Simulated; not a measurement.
# Rb2Ga14, a composed functional: a self-consistent calculation at fixed positions

Program: an electronic-structure code (development build), plane waves with its own PAW datasets. The cell is a known structure type with other elements put in, at an estimated volume, with no exact symmetry. It was generated, and needn't be a real material.

## Input

Lengths are in Å, energies in eV and positions fractional. Keys for the starting density, mixing and convergence are left out.

```yaml
crystal:
  lattice:
    - [6.42755323, -0.18148632, -0.01537652]
    - [-3.3709478, 5.70084183, -0.04814059]
    - [-3.28834407, 1.86779396, 8.96392301]
  atoms:
    - { symbol: Rb, position: [0.215013, 0.799194, 0.596296] }
    - { symbol: Rb, position: [0.789915, 0.175889, 0.403875] }
    - { symbol: Ga, position: [0.199152, 0.873062, 0.928965] }
    - { symbol: Ga, position: [0.187633, 0.441794, 0.939373] }
    - { symbol: Ga, position: [0.552524, 0.765821, 0.927293] }
    - { symbol: Ga, position: [0.79515, 0.174763, 0.04502] }
    - { symbol: Ga, position: [0.397756, 0.150123, 0.070773] }
    - { symbol: Ga, position: [0.815879, 0.581731, 0.047141] }
    - { symbol: Ga, position: [0.463295, 0.554587, 0.367635] }
    - { symbol: Ga, position: [0.582625, 0.480183, 0.645676] }
    - { symbol: Ga, position: [0.210205, 0.777329, 0.243414] }
    - { symbol: Ga, position: [0.202674, 0.186546, 0.222205] }
    - { symbol: Ga, position: [0.799651, 0.769842, 0.234935] }
    - { symbol: Ga, position: [0.757361, 0.212812, 0.779689] }
    - { symbol: Ga, position: [0.19449, 0.258905, 0.758266] }
    - { symbol: Ga, position: [0.784814, 0.803963, 0.762929] }
kpoints:
  mp_grid: { grid: [4, 3, 2], shift: [0.5, 0.5, 0.5] }
magnetization:
  spin_polarized: false
scf:
  occupations: { method: fermi_dirac, width: 0.1052 }
  lower_state_search: "off"
hamiltonian:
  pseudopotentials: { kind: paw }
  xc: { exchange: b88, correlation: lyp }
basis:
  ecutwfc: 420
```

## Result

- Free energy: -59656.6590 eV per cell, -3728.5412 eV per atom (its zero depends on the PAW datasets)
- Energy extrapolated to zero smearing: -59656.6153 eV per cell
- Valence electrons: 200
- k-points at the start of the run: 12
- Spin: not polarised

Electrons near each atom are the smooth valence density's integral over a sphere (radii in Å: Rb 1.40, Ga 1.40). The spheres may overlap, only waves up to 11 Å⁻¹ are summed, and the values aren't ionic charges.

| Atom | Electrons |
|---|---|
| Rb 1 | 7.51 |
| Rb 2 | 7.50 |
| Ga 3 | 12.41 |
| Ga 4 | 12.46 |
| Ga 5 | 12.50 |
| Ga 6 | 12.30 |
| Ga 7 | 12.53 |
| Ga 8 | 12.33 |
| Ga 9 | 12.16 |
| Ga 10 | 12.30 |
| Ga 11 | 12.24 |
| Ga 12 | 12.27 |
| Ga 13 | 12.22 |
| Ga 14 | 12.26 |
| Ga 15 | 12.17 |
| Ga 16 | 12.35 |

Long-wave Fourier components of the smooth valence density, as the integral over the cell of the density times exp(-iG·r), in electrons:

| h k l | d, Å | Re | Im |
|---|---|---|---|
| 0 0 1 | 8.973 | 47.2 | 3.65 |
| 1 -1 -1 | 5.580 | 2.76 | -2.20 |
| 0 1 0 | 5.508 | -3.08 | 4.80 |
| 1 0 0 | 5.317 | -5.61 | 0.58 |
| 1 -1 0 | 5.267 | 21.0 | -1.09 |
| 0 1 1 | 5.135 | 20.0 | -7.99 |
| 1 0 -1 | 5.070 | 20.6 | -0.05 |
| 0 0 2 | 4.487 | -16.7 | 4.71 |
| 0 1 -1 | 4.350 | 2.85 | 1.83 |
| 1 -1 -2 | 4.343 | 4.74 | 2.50 |
| 1 0 1 | 4.200 | -2.33 | -4.46 |
| 1 -1 1 | 3.928 | -22.8 | -2.84 |
| 1 0 -2 | 3.855 | -18.9 | 1.93 |
| 0 1 2 | 3.843 | -20.9 | -3.56 |

This state isn't known to be the ground state.
